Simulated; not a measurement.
# TeF4, PBE: a self-consistent calculation at fixed positions

Program: an electronic-structure code (development build), plane waves with its own PAW datasets. The system is an isolated atom, molecule or cluster in a periodic box.

## Input

Lengths are in Å, energies in eV and positions fractional. Keys for the starting density, mixing and convergence are left out.

```yaml
crystal:
  lattice:
    - [10.881751, 0.0, 0.0]
    - [0.0, 10.881751, 0.0]
    - [0.0, 0.0, 10.881751]
  atoms:
    - { symbol: Te, position: [0.5, 0.5, 0.5] }
    - { symbol: F, position: [0.663777342, 0.5, 0.5] }
    - { symbol: F, position: [0.5, 0.663777342, 0.5] }
    - { symbol: F, position: [0.336222658, 0.5, 0.5] }
    - { symbol: F, position: [0.5, 0.336222658, 0.5] }
kpoints:
  mp_grid: { grid: [1, 1, 1], shift: [0.0, 0.0, 0.0] }
magnetization:
  spin_polarized: false
scf:
  occupations: { method: fermi_dirac }
  lower_state_search: "off"
hamiltonian:
  pseudopotentials: { kind: paw }
  xc: pbe
basis:
  ecutwfc: 420
```

## Result

- Free energy: -10208.2071 eV per cell, -2041.6414 eV per atom (its zero depends on the PAW datasets)
- Energy extrapolated to zero smearing: -10208.1909 eV per cell
- Valence electrons: 44
- k-points at the start of the run: 1
- Spin: not polarised

Electrons near each atom are the smooth valence density's integral over a sphere (radii in Å: Te 1.40, F 0.96). The spheres may overlap, only waves up to 11 Å⁻¹ are summed, and the values aren't ionic charges.

| Atom | Electrons |
|---|---|
| Te 1 | 15.81 |
| F 2 | 6.80 |
| F 3 | 6.80 |
| F 4 | 6.80 |
| F 5 | 6.80 |

Long-wave Fourier components of the smooth valence density, as its integral over the cell times exp(-iG·r), in electrons:

| h k l | d, Å | Re | Im |
|---|---|---|---|
| 0 0 1 | 10.882 | -42.7 | 0.00 |
| 0 1 0 | 10.882 | -35.8 | 0.00 |
| 1 0 0 | 10.882 | -35.8 | 0.00 |
| 0 1 1 | 7.695 | 34.7 | 0.00 |
| 0 1 -1 | 7.695 | 34.7 | 0.00 |
| 1 0 1 | 7.695 | 34.7 | 0.00 |
| 1 0 -1 | 7.695 | 34.7 | 0.00 |
| 1 1 0 | 7.695 | 28.0 | 0.00 |
| 1 -1 0 | 7.695 | 28.0 | 0.00 |
| 1 1 1 | 6.283 | -27.1 | 0.00 |
| 1 1 -1 | 6.283 | -27.1 | 0.00 |
| 1 -1 1 | 6.283 | -27.1 | 0.00 |
| 1 -1 -1 | 6.283 | -27.1 | 0.00 |
| 0 0 2 | 5.441 | 39.2 | 0.00 |

This state isn't known to be the ground state.
